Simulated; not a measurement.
# Fe2Al2, PBE: a self-consistent calculation at fixed positions

Program: an electronic-structure code (development build), plane waves with its own PAW datasets. The cell is a known structure type with other elements put in, at an estimated volume, with no exact symmetry. It was generated, and needn't be a real material.

## Input

Lengths are in Å, energies in eV and positions fractional. Keys for the starting density, mixing and convergence are left out.

```yaml
crystal:
  lattice:
    - [2.990344, 0.001168, -2.982503]
    - [-1.4e-05, 3.011726, -0.001181]
    - [2.974546, -0.001195, 2.966705]
  atoms:
    - { symbol: Fe, position: [0.982686, 0.492557, 0.505242], spin: 2.77, spin_axis: [0.0, 0.0, 1.0] }
    - { symbol: Fe, position: [0.502712, 0.464955, 0.996446], spin: 2.77, spin_axis: [0.79587, 0.0, -0.60547] }
    - { symbol: Al, position: [0.005867, 0.990794, 0.999912] }
    - { symbol: Al, position: [0.518565, 0.97527, 0.483904] }
kpoints:
  mp_grid: { grid: [4, 6, 4], shift: [0.0, 0.0, 0.5] }
magnetization:
  noncollinear: true
  spin_orbit: false
scf:
  occupations: { method: fermi_dirac }
hamiltonian:
  pseudopotentials: { kind: paw }
  xc: pbe
basis:
  ecutwfc: 420
```

## Result

The moments were held by a constraint that the input above leaves out: spin_locking {"lock_directions": true}.

- Free energy: -10036.9110 eV per cell, -2509.2278 eV per atom (its zero depends on the PAW datasets)
- Energy extrapolated to zero smearing: -10036.8253 eV per cell
- Valence electrons: 38
- k-points at the start of the run: 48
- Spin: spinor wavefunctions
- Total spin moment of the cell: about (0.9, 0.0, 0.4) μB

Electrons near each atom are the smooth valence density's integral over a sphere (radii in Å: Fe 1.40, Al 1.40). The spheres may overlap, only waves up to 11 Å⁻¹ are summed, and the values aren't ionic charges. The spin moments are the program's own, under a smooth weight round each atom that overlaps its neighbours', so an atom can show some of a neighbour's spin and they needn't add up to the total.

| Atom | Electrons | Spin moment (x, y, z), μB |
|---|---|---|
| Fe 1 | 15.80 | -0.01, 0.00, 1.12 |
| Fe 2 | 15.78 | 0.97, 0.00, -0.74 |
| Al 3 | 2.40 | -0.01, 0.00, -0.01 |
| Al 4 | 2.42 | -0.01, 0.00, 0.00 |

Long-wave Fourier components of the smooth valence density, as its integral over the cell times exp(-iG·r), in electrons:

| h k l | d, Å | Re | Im |
|---|---|---|---|
| 1 0 0 | 4.223 | -0.07 | 1.81 |
| 0 0 1 | 4.201 | 0.01 | 0.60 |
| 0 1 0 | 3.012 | -21.6 | -2.94 |
| 1 0 1 | 2.982 | -21.8 | -0.97 |
| 1 0 -1 | 2.975 | -21.7 | -1.34 |
| 1 1 0 | 2.453 | -0.09 | 0.46 |
| 1 -1 0 | 2.451 | -0.25 | -2.96 |
| 0 1 -1 | 2.448 | 0.17 | -1.18 |
| 0 1 1 | 2.447 | 0.30 | -2.30 |
| 1 -1 1 | 2.119 | 17.3 | -1.60 |
| 1 1 1 | 2.119 | 17.2 | 3.04 |
| 1 1 -1 | 2.117 | 17.2 | 3.24 |
| 1 -1 -1 | 2.115 | 17.1 | -1.38 |
| 2 0 0 | 2.112 | 17.2 | 1.62 |
